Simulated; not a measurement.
# Pd3Tl3Dy3, PBE: a self-consistent calculation at fixed positions

Program: an electronic-structure code (development build), plane waves with its own PAW datasets. The cell is disordered. It was generated, and needn't be a real material.

## Input

Lengths are in Å, energies in eV and positions fractional. Keys for the starting density, mixing and convergence are left out.

```yaml
crystal:
  lattice:
    - [5.336484, -0.483881, 0.657942]
    - [1.575359, 5.715465, -0.138839]
    - [-0.283749, 1.24151, 6.275852]
  atoms:
    - { symbol: Pd, position: [0.087049, 0.795004, 0.234638] }
    - { symbol: Pd, position: [0.814764, 0.38957, 0.544181] }
    - { symbol: Pd, position: [0.325775, 0.993073, 0.915684] }
    - { symbol: Tl, position: [0.685276, 0.048402, 0.380681] }
    - { symbol: Tl, position: [0.213695, 0.027396, 0.517818] }
    - { symbol: Tl, position: [0.582699, 0.685595, 0.222216] }
    - { symbol: Dy, position: [0.849577, 0.830635, 0.82002] }
    - { symbol: Dy, position: [0.027804, 0.350742, 0.126205] }
    - { symbol: Dy, position: [0.295387, 0.452915, 0.671194] }
kpoints:
  mp_grid: { grid: [4, 3, 3], shift: [0.0, 0.5, 0.0] }
magnetization:
  spin_polarized: false
scf:
  occupations: { method: fermi_dirac }
  lower_state_search: "off"
hamiltonian:
  pseudopotentials: { kind: paw }
  xc: pbe
basis:
  ecutwfc: 420
```

## Result

- Free energy: -87056.5509 eV per cell, -9672.9501 eV per atom (its zero depends on the PAW datasets)
- Energy extrapolated to zero smearing: -87055.3998 eV per cell
- Valence electrons: 153
- k-points at the start of the run: 19
- Spin: not polarised

Electrons near each atom are the smooth valence density's integral over a sphere (radii in Å: Pd 1.40, Tl 1.40, Dy 1.40). The spheres may overlap, only waves up to 11 Å⁻¹ are summed, and the values aren't ionic charges.

| Atom | Electrons |
|---|---|
| Pd 1 | 17.52 |
| Pd 2 | 17.41 |
| Pd 3 | 17.44 |
| Tl 4 | 11.64 |
| Tl 5 | 11.70 |
| Tl 6 | 11.61 |
| Dy 7 | 18.03 |
| Dy 8 | 18.04 |
| Dy 9 | 18.00 |

Long-wave Fourier components of the smooth valence density, as its integral over the cell times exp(-iG·r), in electrons:

| h k l | d, Å | Re | Im |
|---|---|---|---|
| 0 0 1 | 6.326 | -5.71 | -1.78 |
| 0 1 0 | 5.779 | 6.37 | 6.74 |
| 1 0 0 | 5.314 | 23.2 | -8.45 |
| 0 1 1 | 4.611 | 17.0 | 14.7 |
| 1 1 0 | 4.284 | -10.8 | -7.74 |
| 1 0 1 | 4.136 | 12.1 | -20.0 |
| 1 0 -1 | 4.005 | -0.59 | -0.48 |
| 0 1 -1 | 3.989 | 5.70 | 15.3 |
| 1 1 1 | 3.790 | -32.3 | -13.3 |
| 1 -1 0 | 3.622 | -1.83 | -3.85 |
| 1 1 -1 | 3.346 | -2.74 | 3.33 |
| 1 -1 -1 | 3.240 | 0.45 | -16.6 |
| 0 0 2 | 3.163 | -10.7 | -9.01 |
| 1 -1 1 | 3.055 | 8.47 | 17.6 |

This state isn't known to be the ground state.
